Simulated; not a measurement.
# NiH, PBE: a self-consistent calculation at fixed positions

Program: an electronic-structure code (development build), plane waves with its own PAW datasets. The cell is a known structure type with other elements put in, then strained and with its atoms displaced. It was generated, and needn't be a real material.

## Input

Lengths are in Å, energies in eV and positions fractional. Keys for the starting density, mixing and convergence are left out.

```yaml
crystal:
  lattice:
    - [-0.010495, 2.062482, 2.114636]
    - [2.065129, 0.006436, 2.097704]
    - [2.054184, 2.034606, 0.017381]
  atoms:
    - { symbol: Ni, position: [0.982927, 0.088053, 0.982825] }
    - { symbol: H, position: [0.552248, 0.528939, 0.42255] }
kpoints:
  mp_grid: { grid: [7, 7, 7], shift: [0.5, 0.0, 0.5] }
magnetization:
  spin_polarized: false
scf:
  occupations: { method: fermi_dirac }
  lower_state_search: "off"
hamiltonian:
  pseudopotentials: { kind: paw }
  xc: pbe
basis:
  ecutwfc: 420
```

## Result

- Free energy: -5855.0813 eV per cell, -2927.5406 eV per atom (its zero depends on the PAW datasets)
- Energy extrapolated to zero smearing: -5855.0556 eV per cell
- Valence electrons: 19
- k-points at the start of the run: 172
- Spin: not polarised

Electrons near each atom are the smooth valence density's integral over a sphere (radii in Å: Ni 1.38, H 0.66). The spheres may overlap, only waves up to 11 Å⁻¹ are summed, and the values aren't ionic charges.

| Atom | Electrons |
|---|---|
| Ni 1 | 17.32 |
| H 2 | 0.58 |

Long-wave Fourier components of the smooth valence density, as its integral over the cell times exp(-iG·r), in electrons:

| h k l | d, Å | Re | Im |
|---|---|---|---|
| 1 0 0 | 2.410 | 11.5 | 1.47 |
| 1 1 1 | 2.394 | 10.8 | -3.97 |
| 0 1 0 | 2.384 | 9.66 | -6.20 |
| 0 0 1 | 2.367 | 11.4 | 1.03 |
| 1 1 0 | 2.097 | 10.2 | -4.90 |
| 0 1 1 | 2.065 | 10.1 | -4.51 |
| 1 0 1 | 2.045 | 10.8 | 2.34 |
| 2 1 1 | 1.476 | 7.72 | -1.84 |
| 1 2 1 | 1.472 | 5.04 | -6.02 |
| 1 0 -1 | 1.471 | 7.83 | -0.15 |
| 1 -1 0 | 1.461 | 6.22 | 4.64 |
| 0 1 -1 | 1.452 | 6.13 | -4.77 |
| 1 1 2 | 1.446 | 7.50 | -1.63 |
| 2 1 0 | 1.267 | 5.76 | -1.96 |

This state isn't known to be the ground state.
